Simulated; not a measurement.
# CH4, a composed functional: a self-consistent calculation at fixed positions

Program: an electronic-structure code (development build), plane waves with its own PAW datasets. The system is an isolated atom, molecule or cluster in a periodic box.

## Input

Lengths are in Å, energies in eV and positions fractional. Keys for the starting density, mixing and convergence are left out.

```yaml
crystal:
  lattice:
    - [11.758861, 0.0, 0.0]
    - [0.0, 11.967622, 0.0]
    - [0.0, 0.0, 11.980547]
  atoms:
    - { symbol: C, position: [0.504659268, 0.501375699, 0.498472258] }
    - { symbol: H, position: [0.445060278, 0.474266313, 0.436824941] }
    - { symbol: H, position: [0.554939722, 0.562703296, 0.456779341] }
    - { symbol: H, position: [0.552018293, 0.437296704, 0.538174094] }
    - { symbol: H, position: [0.457060683, 0.543941455, 0.563175059] }
kpoints:
  mp_grid: { grid: [1, 1, 1], shift: [0.0, 0.0, 0.0] }
magnetization:
  spin_polarized: false
scf:
  occupations: { method: fermi_dirac }
  lower_state_search: "off"
hamiltonian:
  pseudopotentials: { kind: paw }
  xc: { exchange: r2scan, correlation: pbe }
basis:
  ecutwfc: 500
```

## Result

- Free energy: -317.1724 eV per cell, -63.4345 eV per atom (its zero depends on the PAW datasets)
- Energy extrapolated to zero smearing: -317.1724 eV per cell
- Valence electrons: 8
- k-points at the start of the run: 1
- Spin: not polarised

Electrons near each atom are the smooth valence density's integral over a sphere (radii in Å: C 1.06, H 0.66). The spheres may overlap, only waves up to 11 Å⁻¹ are summed, and the values aren't ionic charges.

| Atom | Electrons |
|---|---|
| C 1 | 4.71 |
| H 2 | 0.91 |
| H 3 | 0.91 |
| H 4 | 0.91 |
| H 5 | 0.89 |

Long-wave Fourier components of the smooth valence density, as its integral over the cell times exp(-iG·r), in electrons:

| h k l | d, Å | Re | Im |
|---|---|---|---|
| 0 0 1 | 11.980 | -7.56 | -0.07 |
| 0 1 0 | 11.968 | -7.57 | 0.14 |
| 1 0 0 | 11.759 | -7.56 | 0.17 |
| 0 1 1 | 8.467 | 7.17 | -0.05 |
| 0 1 -1 | 8.467 | 7.15 | -0.20 |
| 1 0 1 | 8.392 | 7.14 | -0.13 |
| 1 0 -1 | 8.392 | 7.15 | -0.24 |
| 1 1 0 | 8.388 | 7.17 | -0.27 |
| 1 -1 0 | 8.388 | 7.15 | 0.00 |
| 1 1 1 | 6.871 | -6.78 | 0.30 |
| 1 1 -1 | 6.871 | -6.78 | 0.24 |
| 1 -1 1 | 6.871 | -6.75 | -0.12 |
| 1 -1 -1 | 6.871 | -6.79 | 0.18 |
| 0 0 2 | 5.990 | 6.38 | 0.12 |

This state isn't known to be the ground state.
